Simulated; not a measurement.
# HGaSrGe, LDA: a self-consistent calculation at fixed positions

Program: an electronic-structure code (development build), plane waves with its own PAW datasets. The cell is a crystal's, with a point defect. It was generated, and needn't be a real material.

## Input

Lengths are in Å, energies in eV and positions fractional. Keys for the starting density, mixing and convergence are left out.

```yaml
crystal:
  lattice:
    - [2.13141, 3.702593, -0.008173]
    - [-2.145857, 3.710934, -0.021338]
    - [0.015551, -0.020127, 5.083405]
  atoms:
    - { symbol: H, position: [0.676285, 0.672548, 0.861185] }
    - { symbol: Ga, position: [0.337343, 0.327527, 0.458917] }
    - { symbol: Sr, position: [0.00331, 0.01107, 0.010227] }
    - { symbol: Ge, position: [0.679097, 0.632691, 0.562248] }
kpoints:
  mp_grid: { grid: [5, 5, 4], shift: [0.0, 0.0, 0.5] }
magnetization:
  spin_polarized: false
scf:
  occupations: { method: fermi_dirac }
  lower_state_search: "off"
hamiltonian:
  pseudopotentials: { kind: paw }
  xc: lda
basis:
  ecutwfc: 420
```

## Result

- Free energy: -11383.9847 eV per cell, -2845.9962 eV per atom (its zero depends on the PAW datasets)
- Energy extrapolated to zero smearing: -11383.9746 eV per cell
- Valence electrons: 38
- k-points at the start of the run: 50
- Spin: not polarised

Electrons near each atom are the smooth valence density's integral over a sphere (radii in Å: H 0.66, Ga 1.40, Sr 1.40, Ge 1.40). The spheres may overlap, only waves up to 11 Å⁻¹ are summed, and the values aren't ionic charges.

| Atom | Electrons |
|---|---|
| H 1 | 0.71 |
| Ga 2 | 12.18 |
| Sr 3 | 8.05 |
| Ge 4 | 13.27 |

Long-wave Fourier components of the smooth valence density, as the integral over the cell of the density times exp(-iG·r), in electrons:

| h k l | d, Å | Re | Im |
|---|---|---|---|
| 0 0 1 | 5.083 | -14.3 | 1.89 |
| 0 1 0 | 3.711 | -6.69 | -0.73 |
| 1 1 0 | 3.707 | -4.05 | -2.38 |
| 1 0 0 | 3.699 | -4.61 | 1.62 |
| 0 1 -1 | 3.011 | 19.9 | 3.10 |
| 1 1 -1 | 3.006 | 6.33 | 0.75 |
| 1 0 1 | 2.993 | 6.98 | -1.18 |
| 1 0 -1 | 2.989 | 18.6 | 0.55 |
| 0 1 1 | 2.984 | 9.14 | -0.73 |
| 1 1 1 | 2.984 | 18.0 | -0.77 |
| 0 0 2 | 2.542 | 16.9 | -2.02 |
| 1 2 0 | 2.143 | 17.6 | 2.47 |
| 1 -1 0 | 2.139 | 17.8 | -2.52 |
| 2 1 0 | 2.136 | 18.0 | -0.04 |

This state isn't known to be the ground state.
